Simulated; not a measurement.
# Pb4O4H4I4, r2SCAN: a self-consistent calculation at fixed positions

Program: an electronic-structure code (development build), plane waves with its own PAW datasets. The cell is strained, with displaced atoms. It was generated, and needn't be a real material.

## Input

Lengths are in Å, energies in eV and positions fractional. Keys for the starting density, mixing and convergence are left out.

```yaml
crystal:
  lattice:
    - [7.796657, 0.113211, -0.043763]
    - [0.060925, 4.213036, -0.03228]
    - [-0.058574, -0.080283, 10.298133]
  atoms:
    - { symbol: Pb, position: [0.822276, 0.25128, 0.583716] }
    - { symbol: Pb, position: [0.682621, 0.755486, 0.083389] }
    - { symbol: Pb, position: [0.320111, 0.253379, 0.91934] }
    - { symbol: Pb, position: [0.183307, 0.755699, 0.416475] }
    - { symbol: O, position: [0.889011, 0.742958, 0.472311] }
    - { symbol: O, position: [0.61622, 0.254445, 0.968848] }
    - { symbol: O, position: [0.384037, 0.759077, 0.030289] }
    - { symbol: O, position: [0.115535, 0.250228, 0.530883] }
    - { symbol: H, position: [0.761984, 0.744787, 0.410121] }
    - { symbol: H, position: [0.740881, 0.25603, 0.907923] }
    - { symbol: H, position: [0.256364, 0.745603, 0.087599] }
    - { symbol: H, position: [0.236093, 0.247201, 0.589107] }
    - { symbol: I, position: [0.544155, 0.249706, 0.313915] }
    - { symbol: I, position: [0.949922, 0.752955, 0.816528] }
    - { symbol: I, position: [0.048819, 0.256562, 0.180395] }
    - { symbol: I, position: [0.455147, 0.745615, 0.679943] }
kpoints:
  mp_grid: { grid: [3, 4, 2], shift: [0.0, 0.5, 0.5] }
magnetization:
  spin_polarized: false
scf:
  occupations: { method: fermi_dirac }
  lower_state_search: "off"
hamiltonian:
  pseudopotentials: { kind: paw }
  xc: r2scan
basis:
  ecutwfc: 500
```

## Result

- Free energy: -80137.3940 eV per cell, -5008.5871 eV per atom (its zero depends on the PAW datasets)
- Energy extrapolated to zero smearing: -80137.3940 eV per cell
- Valence electrons: 152
- k-points at the start of the run: 12
- Spin: not polarised

Electrons near each atom are the smooth valence density's integral over a sphere (radii in Å: Pb 1.40, O 0.95, H 0.66, I 1.40). The spheres may overlap, only waves up to 11 Å⁻¹ are summed, and the values aren't ionic charges.

| Atom | Electrons |
|---|---|
| Pb 1 | 11.82 |
| Pb 2 | 11.81 |
| Pb 3 | 11.82 |
| Pb 4 | 11.81 |
| O 5 | 5.68 |
| O 6 | 5.68 |
| O 7 | 5.68 |
| O 8 | 5.72 |
| H 9 | 0.66 |
| H 10 | 0.68 |
| H 11 | 0.67 |
| H 12 | 0.76 |
| I 13 | 15.11 |
| I 14 | 15.12 |
| I 15 | 15.12 |
| I 16 | 15.11 |

Long-wave Fourier components of the smooth valence density, as the integral over the cell of the density times exp(-iG·r), in electrons:

| h k l | d, Å | Re | Im |
|---|---|---|---|
| 0 0 1 | 10.297 | 0.30 | -0.13 |
| 1 0 0 | 7.794 | 0.00 | -0.16 |
| 1 0 -1 | 6.247 | -9.47 | -0.16 |
| 1 0 1 | 6.182 | -11.5 | 0.90 |
| 0 0 2 | 5.148 | 6.57 | -1.42 |
| 1 0 -2 | 4.318 | -11.6 | -0.56 |
| 1 0 2 | 4.274 | 12.5 | -0.97 |
| 0 1 0 | 4.211 | -0.38 | -0.02 |
| 0 1 -1 | 3.919 | 21.4 | -0.58 |
| 2 0 0 | 3.897 | 16.8 | 0.79 |
| 0 1 1 | 3.877 | -20.8 | -0.87 |
| 1 1 0 | 3.751 | -0.80 | -0.10 |
| 1 -1 0 | 3.661 | 0.39 | 0.02 |
| 2 0 -1 | 3.658 | 32.6 | -0.55 |

This state isn't known to be the ground state.
